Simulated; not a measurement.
# Ge2Cu2ScLu, a composed functional: a self-consistent calculation at fixed positions

Program: an electronic-structure code (development build), plane waves with its own PAW datasets. The cell is a crystal's, with a point defect. It was generated, and needn't be a real material.

## Input

Lengths are in Å, energies in eV and positions fractional. Keys for the starting density, mixing and convergence are left out.

```yaml
crystal:
  lattice:
    - [2.035468, 3.523891, -0.001546]
    - [-2.03973, 3.526351, 0.000668]
    - [-0.003774, -0.000865, 6.953197]
  atoms:
    - { symbol: Ge, position: [0.33794, 0.317094, 0.729364] }
    - { symbol: Ge, position: [0.686285, 0.638049, 0.246782] }
    - { symbol: Cu, position: [0.34853, 0.319841, 0.24761] }
    - { symbol: Cu, position: [0.678161, 0.645341, 0.758929] }
    - { symbol: Sc, position: [0.936316, 0.091005, 0.992052] }
    - { symbol: Lu, position: [0.035485, 0.995844, 0.532816] }
kpoints:
  mp_grid: { grid: [5, 5, 3], shift: [0.0, 0.0, 0.5] }
magnetization:
  spin_polarized: false
scf:
  occupations: { method: fermi_dirac }
  lower_state_search: "off"
hamiltonian:
  pseudopotentials: { kind: paw }
  xc: { exchange: { rpw86: 0.42, pbe: 0.58 }, correlation: pbe }
basis:
  ecutwfc: 420
```

## Result

- Free energy: -38798.9293 eV per cell, -6466.4882 eV per atom (its zero depends on the PAW datasets)
- Energy extrapolated to zero smearing: -38798.8976 eV per cell
- Valence electrons: 102
- k-points at the start of the run: 38
- Spin: not polarised

Electrons near each atom are the smooth valence density's integral over a sphere (radii in Å: Ge 1.40, Cu 1.40, Sc 1.40, Lu 1.40). The spheres may overlap, only waves up to 11 Å⁻¹ are summed, and the values aren't ionic charges.

| Atom | Electrons |
|---|---|
| Ge 1 | 13.49 |
| Ge 2 | 13.31 |
| Cu 3 | 18.88 |
| Cu 4 | 19.02 |
| Sc 5 | 9.63 |
| Lu 6 | 23.10 |

Long-wave Fourier components of the smooth valence density, as its integral over the cell times exp(-iG·r), in electrons:

| h k l | d, Å | Re | Im |
|---|---|---|---|
| 0 0 1 | 6.953 | -12.9 | 5.03 |
| 0 1 0 | 3.530 | -2.61 | -6.83 |
| 1 0 0 | 3.526 | -0.67 | 0.72 |
| 1 1 0 | 3.525 | 0.11 | -5.97 |
| 0 0 2 | 3.477 | -27.4 | -8.68 |
| 0 1 1 | 3.149 | -20.5 | 1.33 |
| 0 1 -1 | 3.147 | -3.53 | -5.77 |
| 1 0 -1 | 3.146 | -3.54 | 3.59 |
| 1 1 -1 | 3.144 | -20.2 | -3.06 |
| 1 1 1 | 3.144 | -0.38 | 3.93 |
| 1 0 1 | 3.144 | -17.9 | 13.0 |
| 0 1 2 | 2.478 | 37.9 | -5.02 |
| 1 0 -2 | 2.477 | 44.1 | 1.65 |
| 0 1 -2 | 2.476 | 43.6 | 5.34 |

This state isn't known to be the ground state.
